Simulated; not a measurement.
# WF3, r2SCAN: a self-consistent calculation at fixed positions

Program: an electronic-structure code (development build), plane waves with its own PAW datasets. The system is an isolated atom, molecule or cluster in a periodic box.

## Input

Lengths are in Å, energies in eV and positions fractional. Keys for the starting density, mixing and convergence are left out.

```yaml
crystal:
  lattice:
    - [13.707882, 0.0, 0.0]
    - [0.0, 13.707882, 0.0]
    - [0.0, 0.0, 13.707882]
  atoms:
    - { symbol: W, position: [0.5, 0.5, 0.5] }
    - { symbol: F, position: [0.644141462, 0.5, 0.5] }
    - { symbol: F, position: [0.427929269, 0.624830168, 0.5] }
    - { symbol: F, position: [0.427929269, 0.375169832, 0.5] }
kpoints:
  mp_grid: { grid: [1, 1, 1], shift: [0.0, 0.0, 0.0] }
magnetization:
  spin_polarized: false
scf:
  occupations: { method: gaussian, width: 0.0262 }
  lower_state_search: "off"
hamiltonian:
  pseudopotentials: { kind: paw }
  xc: r2scan
basis:
  ecutwfc: 500
```

## Result

- Free energy: -12822.4305 eV per cell, -3205.6076 eV per atom (its zero depends on the PAW datasets)
- Energy extrapolated to zero smearing: -12822.4202 eV per cell
- Valence electrons: 35
- k-points at the start of the run: 1
- Spin: not polarised

Electrons near each atom are the smooth valence density's integral over a sphere (radii in Å: W 1.40, F 0.96). The spheres may overlap, only waves up to 11 Å⁻¹ are summed, and the values aren't ionic charges.

| Atom | Electrons |
|---|---|
| W 1 | 12.17 |
| F 2 | 6.66 |
| F 3 | 6.66 |
| F 4 | 6.66 |

Long-wave Fourier components of the smooth valence density, as its integral over the cell times exp(-iG·r), in electrons:

| h k l | d, Å | Re | Im |
|---|---|---|---|
| 0 0 1 | 13.708 | -34.2 | 0.00 |
| 0 1 0 | 13.708 | -30.1 | 0.00 |
| 1 0 0 | 13.708 | -30.1 | -0.63 |
| 0 1 1 | 9.693 | 29.4 | 0.00 |
| 0 1 -1 | 9.693 | 29.4 | 0.00 |
| 1 0 1 | 9.693 | 29.3 | 0.62 |
| 1 0 -1 | 9.693 | 29.3 | 0.62 |
| 1 1 0 | 9.693 | 25.7 | -1.19 |
| 1 -1 0 | 9.693 | 25.7 | -1.19 |
| 1 1 1 | 7.914 | -25.1 | 1.17 |
| 1 1 -1 | 7.914 | -25.1 | 1.17 |
| 1 -1 1 | 7.914 | -25.1 | 1.17 |
| 1 -1 -1 | 7.914 | -25.1 | 1.17 |
| 0 0 2 | 6.854 | 31.9 | 0.00 |

This state isn't known to be the ground state.
